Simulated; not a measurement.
# Mn2Sn2Ir2, PBE: a self-consistent calculation at fixed positions

Program: an electronic-structure code (development build), plane waves with its own PAW datasets. The cell is strained, with displaced atoms. It was generated, and needn't be a real material.

## Input

Lengths are in Å, energies in eV and positions fractional. Keys for the starting density, mixing and convergence are left out.

```yaml
crystal:
  lattice:
    - [-3.130077, -0.000959, 3.130939]
    - [3.127818, -0.00154, 3.12868]
    - [-0.000582, 6.257421, -0.002499]
  atoms:
    - { symbol: Mn, position: [0.000914, 0.013897, 0.006027], spin: 4.5, spin_axis: [-9.0e-05, 1.0, -0.0004] }
    - { symbol: Mn, position: [0.498185, 0.504318, 0.492833], spin: -4.5, spin_axis: [-9.0e-05, 1.0, -0.0004] }
    - { symbol: Sn, position: [0.007499, 0.513234, 0.252884] }
    - { symbol: Sn, position: [0.483811, 0.997526, 0.767103] }
    - { symbol: Ir, position: [0.024613, 0.994892, 0.503805], spin: 1, spin_axis: [-9.0e-05, 1.0, -0.0004] }
    - { symbol: Ir, position: [0.502952, 0.498339, 0.998493], spin: -1, spin_axis: [-9.0e-05, 1.0, -0.0004] }
kpoints:
  mp_grid: { grid: [4, 4, 3], shift: [0.0, 0.5, 0.0] }
magnetization:
  noncollinear: true
  spin_orbit: false
scf:
  occupations: { method: fermi_dirac }
hamiltonian:
  pseudopotentials: { kind: paw }
  xc: pbe
basis:
  ecutwfc: 420
```

## Result

- Free energy: -43714.5079 eV per cell, -7285.7513 eV per atom (its zero depends on the PAW datasets)
- Energy extrapolated to zero smearing: -43714.4302 eV per cell
- Valence electrons: 92
- k-points at the start of the run: 24
- Spin: spinor wavefunctions
- Total spin moment of the cell: about (0.0, -7.3, 0.0) μB

Electrons near each atom are the smooth valence density's integral over a sphere (radii in Å: Mn 1.40, Sn 1.40, Ir 1.40). The spheres may overlap, only waves up to 11 Å⁻¹ are summed, and the values aren't ionic charges. The spin moments are the program's own, under a smooth weight round each atom that overlaps its neighbours', so an atom can show some of a neighbour's spin and they needn't add up to the total.

| Atom | Electrons | Spin moment (x, y, z), μB |
|---|---|---|
| Mn 1 | 14.12 | 0.00, -3.38, 0.00 |
| Mn 2 | 14.04 | 0.00, -3.49, 0.00 |
| Sn 3 | 12.56 | 0.00, 0.02, 0.00 |
| Sn 4 | 12.57 | 0.00, 0.03, 0.00 |
| Ir 5 | 15.83 | 0.00, -0.01, 0.00 |
| Ir 6 | 15.87 | 0.00, 0.00, 0.00 |

Long-wave Fourier components of the smooth valence density, as the integral over the cell of the density times exp(-iG·r), in electrons:

| h k l | d, Å | Re | Im |
|---|---|---|---|
| 0 0 1 | 6.257 | 1.09 | -0.69 |
| 1 0 0 | 4.427 | -0.10 | -3.60 |
| 0 1 0 | 4.424 | 0.00 | 0.59 |
| 1 0 -1 | 3.615 | -2.11 | 20.3 |
| 0 1 -1 | 3.614 | 0.01 | -20.7 |
| 1 0 1 | 3.613 | -1.03 | -16.3 |
| 0 1 1 | 3.611 | 1.21 | 17.0 |
| 1 1 0 | 3.130 | 24.9 | -2.40 |
| 1 -1 0 | 3.129 | 24.7 | -2.01 |
| 0 0 2 | 3.129 | 25.0 | 1.99 |
| 1 1 -1 | 2.800 | -2.51 | 0.67 |
| 1 -1 1 | 2.799 | -0.05 | 1.37 |
| 1 -1 -1 | 2.798 | -1.01 | 2.28 |
| 1 1 1 | 2.798 | 1.25 | -0.31 |

This state isn't known to be the ground state.
